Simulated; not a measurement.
# NiSi3P4, PBEsol: a self-consistent calculation at fixed positions

Program: an electronic-structure code (development build), plane waves with its own PAW datasets. The cell is strained, with displaced atoms. It was generated, and needn't be a real material.

## Input

Lengths are in Å, energies in eV and positions fractional. Keys for the starting density, mixing and convergence are left out.

```yaml
crystal:
  lattice:
    - [-0.027099, 5.191816, -0.012869]
    - [5.228888, -0.027099, 0.005875]
    - [2.595002, 2.595266, -5.187247]
  atoms:
    - { symbol: Ni, position: [0.000581, 0.989575, 0.046942] }
    - { symbol: Si, position: [0.53159, 0.512775, 0.987682] }
    - { symbol: P, position: [0.603259, 0.168403, 0.265216] }
    - { symbol: P, position: [0.88486, 0.857766, 0.747093] }
    - { symbol: P, position: [0.113174, 0.63417, 0.240177] }
    - { symbol: P, position: [0.291368, 0.359546, 0.784464] }
    - { symbol: Si, position: [0.221887, 0.731737, 0.52786] }
    - { symbol: Si, position: [0.728666, 0.233328, 0.521566] }
kpoints:
  mp_grid: { grid: [4, 4, 4], shift: [0.5, 0.0, 0.5] }
magnetization:
  spin_polarized: false
scf:
  occupations: { method: fermi_dirac }
  lower_state_search: "off"
hamiltonian:
  pseudopotentials: { kind: paw }
  xc: pbesol
basis:
  ecutwfc: 420
```

## Result

- Free energy: -10629.4173 eV per cell, -1328.6772 eV per atom (its zero depends on the PAW datasets)
- Energy extrapolated to zero smearing: -10629.3899 eV per cell
- Valence electrons: 50
- k-points at the start of the run: 32
- Spin: not polarised

Electrons near each atom are the smooth valence density's integral over a sphere (radii in Å: Ni 1.38, Si 1.40, P 1.39). The spheres may overlap, only waves up to 11 Å⁻¹ are summed, and the values aren't ionic charges.

| Atom | Electrons |
|---|---|
| Ni 1 | 18.22 |
| Si 2 | 3.84 |
| P 3 | 4.94 |
| P 4 | 5.06 |
| P 5 | 4.98 |
| P 6 | 5.04 |
| Si 7 | 3.87 |
| Si 8 | 3.58 |

Long-wave Fourier components of the smooth valence density, as its integral over the cell times exp(-iG·r), in electrons:

| h k l | d, Å | Re | Im |
|---|---|---|---|
| 0 0 1 | 5.184 | 13.7 | -3.86 |
| 0 1 0 | 4.673 | 13.0 | 0.86 |
| 0 1 1 | 4.664 | 11.9 | -3.22 |
| 1 0 1 | 4.651 | 13.9 | -3.71 |
| 1 0 0 | 4.633 | 15.2 | -0.78 |
| 1 -1 0 | 3.703 | 13.2 | -2.15 |
| 1 1 1 | 3.665 | 13.0 | -5.71 |
| 1 -1 1 | 3.021 | 14.9 | 1.93 |
| 1 -1 -1 | 3.006 | 18.1 | -3.29 |
| 1 1 2 | 2.995 | 15.0 | -14.1 |
| 1 1 0 | 2.990 | 15.7 | 7.84 |
| 0 1 -1 | 2.886 | 11.7 | 4.50 |
| 1 0 2 | 2.883 | 9.66 | -7.65 |
| 0 1 2 | 2.880 | 12.0 | -6.88 |

This state isn't known to be the ground state.
